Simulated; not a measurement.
# NiSnF6, r2SCAN: a self-consistent calculation at fixed positions

Program: an electronic-structure code (development build), plane waves with its own PAW datasets. The cell is strained, with displaced atoms. It was generated, and needn't be a real material.

## Input

Lengths are in Å, energies in eV and positions fractional. Keys for the starting density, mixing and convergence are left out.

```yaml
crystal:
  lattice:
    - [2.583701, 4.43686, -0.027406]
    - [-2.558439, 4.422275, -0.026415]
    - [-2.567742, 1.441557, 4.53289]
  atoms:
    - { symbol: Ni, position: [0.515584, 0.980121, 0.503072] }
    - { symbol: Sn, position: [0.992234, 0.000814, 0.999281] }
    - { symbol: F, position: [0.416896, 0.564083, 0.246352] }
    - { symbol: F, position: [0.022788, 0.173408, 0.242665] }
    - { symbol: F, position: [0.812607, 0.767293, 0.254528] }
    - { symbol: F, position: [0.569645, 0.447076, 0.748895] }
    - { symbol: F, position: [0.985703, 0.823376, 0.758636] }
    - { symbol: F, position: [0.191795, 0.225884, 0.752042] }
kpoints:
  mp_grid: { grid: [4, 5, 4], shift: [0.0, 0.0, 0.0] }
magnetization:
  spin_polarized: false
scf:
  occupations: { method: tetrahedron }
  lower_state_search: "off"
hamiltonian:
  pseudopotentials: { kind: paw }
  xc: r2scan
basis:
  ecutwfc: 500
```

## Result

- Free energy: -16740.8438 eV per cell, -2092.6055 eV per atom (its zero depends on the PAW datasets)
- Valence electrons: 74
- k-points at the start of the run: 42
- Spin: not polarised

Electrons near each atom are the smooth valence density's integral over a sphere (radii in Å: Ni 1.38, Sn 1.40, F 0.96). The spheres may overlap, only waves up to 11 Å⁻¹ are summed, and the values aren't ionic charges.

| Atom | Electrons |
|---|---|
| Ni 1 | 16.53 |
| Sn 2 | 13.09 |
| F 3 | 6.73 |
| F 4 | 6.74 |
| F 5 | 6.74 |
| F 6 | 6.73 |
| F 7 | 6.75 |
| F 8 | 6.72 |

Long-wave Fourier components of the smooth valence density, as the integral over the cell of the density times exp(-iG·r), in electrons:

| h k l | d, Å | Re | Im |
|---|---|---|---|
| 0 0 1 | 4.541 | -4.38 | 0.34 |
| 1 0 0 | 4.229 | 0.93 | 1.07 |
| 1 1 0 | 4.227 | 0.76 | -0.06 |
| 0 1 1 | 4.211 | 0.93 | -1.73 |
| 1 0 -1 | 3.741 | 19.9 | -0.72 |
| 0 1 0 | 3.727 | 19.4 | 2.24 |
| 1 1 1 | 3.693 | 20.0 | 0.71 |
| 1 1 -1 | 2.716 | 24.0 | 0.63 |
| 1 0 1 | 2.698 | 24.0 | -1.68 |
| 0 1 2 | 2.694 | 22.6 | 1.09 |
| 1 -1 -1 | 2.571 | 6.18 | -2.41 |
| 2 1 0 | 2.567 | 5.76 | -0.69 |
| 1 2 1 | 2.554 | 6.17 | 1.94 |
| 1 0 -2 | 2.332 | -9.44 | 1.12 |

This state isn't known to be the ground state. Spin polarisation was switched off, and a magnetic state may lie much lower.
